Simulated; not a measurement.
# Si2Co4Pr2, r2SCAN: a self-consistent calculation at fixed positions

Program: an electronic-structure code (development build), plane waves with its own PAW datasets. The cell is a known structure type with other elements put in, at an estimated volume. It was generated, and needn't be a real material.

## Input

Lengths are in Å, energies in eV and positions fractional. Keys for the starting density, mixing and convergence are left out.

```yaml
crystal:
  lattice:
    - [5.005568, 0.0, 0.0]
    - [0.0, 4.030574, 0.0]
    - [0.0, 0.0, 6.838916]
  atoms:
    - { symbol: Si, position: [0.25, 0.0, 0.882] }
    - { symbol: Si, position: [0.75, 0.0, 0.118] }
    - { symbol: Co, position: [0.0, 0.5, 0.0] }
    - { symbol: Co, position: [0.5, 0.5, 0.0] }
    - { symbol: Co, position: [0.25, 0.5, 0.685] }
    - { symbol: Co, position: [0.75, 0.5, 0.315] }
    - { symbol: Pr, position: [0.25, 0.0, 0.317] }
    - { symbol: Pr, position: [0.75, 0.0, 0.683] }
kpoints:
  mp_grid: { grid: [4, 5, 3], shift: [0.0, 0.5, 0.5] }
magnetization:
  spin_polarized: false
scf:
  occupations: { method: fermi_dirac }
  lower_state_search: "off"
hamiltonian:
  pseudopotentials: { kind: paw }
  xc: r2scan
basis:
  ecutwfc: 500
```

## Result

- Free energy: -35699.8830 eV per cell, -4462.4854 eV per atom (its zero depends on the PAW datasets)
- Energy extrapolated to zero smearing: -35699.4930 eV per cell
- Valence electrons: 102
- k-points at the start of the run: 18
- Spin: not polarised

Electrons near each atom are the smooth valence density's integral over a sphere (radii in Å: Si 1.40, Co 1.39, Pr 1.40). The spheres may overlap, only waves up to 11 Å⁻¹ are summed, and the values aren't ionic charges.

| Atom | Electrons |
|---|---|
| Si 1 | 3.65 |
| Si 2 | 3.65 |
| Co 3 | 16.95 |
| Co 4 | 16.95 |
| Co 5 | 16.67 |
| Co 6 | 16.67 |
| Pr 7 | 10.49 |
| Pr 8 | 10.49 |

Long-wave Fourier components of the smooth valence density, as its integral over the cell times exp(-iG·r), in electrons:

| h k l | d, Å | Re | Im |
|---|---|---|---|
| 0 0 1 | 6.839 | 15.1 | 0.00 |
| 1 0 1 | 4.039 | 14.6 | 0.00 |
| 1 0 -1 | 4.039 | -14.6 | 0.00 |
| 0 1 0 | 4.031 | -37.6 | 0.00 |
| 0 1 1 | 3.472 | -19.4 | 0.00 |
| 0 1 -1 | 3.472 | -19.4 | 0.00 |
| 0 0 2 | 3.420 | -0.19 | 0.00 |
| 1 1 1 | 2.853 | -30.7 | 0.00 |
| 1 1 -1 | 2.853 | 30.7 | 0.00 |
| 1 -1 1 | 2.853 | -30.7 | 0.00 |
| 1 -1 -1 | 2.853 | 30.7 | 0.00 |
| 1 0 2 | 2.824 | -8.65 | 0.00 |
| 1 0 -2 | 2.824 | 8.65 | 0.00 |
| 0 1 2 | 2.607 | -13.2 | 0.00 |

This state isn't known to be the ground state.
